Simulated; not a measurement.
# KRhF6, BLYP: a self-consistent calculation at fixed positions

Program: an electronic-structure code (development build), plane waves with its own PAW datasets. The cell is a known structure type with other elements put in, then strained and with its atoms displaced. It was generated, and needn't be a real material.

## Input

Lengths are in Å, energies in eV and positions fractional. Keys for the starting density, mixing and convergence are left out.

```yaml
crystal:
  lattice:
    - [2.760093, 4.775961, -0.105212]
    - [-2.766779, 4.779821, -0.04972]
    - [-0.047731, -3.265791, 4.98909]
  atoms:
    - { symbol: K, position: [0.522367, 0.495662, 0.506952] }
    - { symbol: Rh, position: [0.988118, 0.011453, 0.004597] }
    - { symbol: F, position: [0.244478, 0.889885, 0.756663] }
    - { symbol: F, position: [0.642695, 0.241033, 0.774677] }
    - { symbol: F, position: [0.896605, 0.642576, 0.775284] }
    - { symbol: F, position: [0.745999, 0.119958, 0.221884] }
    - { symbol: F, position: [0.364593, 0.788877, 0.253112] }
    - { symbol: F, position: [0.125366, 0.375921, 0.231209] }
kpoints:
  mp_grid: { grid: [4, 4, 4], shift: [0.0, 0.0, 0.0] }
magnetization:
  spin_polarized: false
scf:
  occupations: { method: fermi_dirac }
  lower_state_search: "off"
hamiltonian:
  pseudopotentials: { kind: paw }
  xc: blyp
basis:
  ecutwfc: 420
```

## Result

- Free energy: -12821.3176 eV per cell, -1602.6647 eV per atom (its zero depends on the PAW datasets)
- Energy extrapolated to zero smearing: -12821.1419 eV per cell
- Valence electrons: 68
- k-points at the start of the run: 36
- Spin: not polarised

Electrons near each atom are the smooth valence density's integral over a sphere (radii in Å: K 1.40, Rh 1.40, F 0.96). The spheres may overlap, only waves up to 11 Å⁻¹ are summed, and the values aren't ionic charges.

| Atom | Electrons |
|---|---|
| K 1 | 8.23 |
| Rh 2 | 16.03 |
| F 3 | 6.55 |
| F 4 | 6.62 |
| F 5 | 6.61 |
| F 6 | 6.60 |
| F 7 | 6.58 |
| F 8 | 6.58 |

Long-wave Fourier components of the smooth valence density, as its integral over the cell times exp(-iG·r), in electrons:

| h k l | d, Å | Re | Im |
|---|---|---|---|
| 0 0 1 | 4.935 | 10.7 | -0.11 |
| 1 1 -1 | 4.589 | 7.75 | 1.16 |
| 0 1 0 | 4.556 | 9.32 | -1.08 |
| 1 0 0 | 4.504 | 7.88 | 1.38 |
| 1 0 -1 | 4.078 | 24.6 | 1.25 |
| 0 1 -1 | 4.018 | 23.6 | -1.22 |
| 1 1 0 | 3.955 | 22.6 | -0.11 |
| 1 1 -2 | 2.973 | 11.2 | 0.44 |
| 0 1 1 | 2.930 | 10.5 | -2.54 |
| 1 0 1 | 2.880 | 11.0 | 2.04 |
| 1 -1 0 | 2.763 | -1.51 | -0.42 |
| 1 2 -1 | 2.761 | 1.85 | 1.28 |
| 2 1 -1 | 2.757 | -0.77 | 1.56 |
| 1 0 -2 | 2.556 | 4.23 | 2.89 |

This state isn't known to be the ground state.
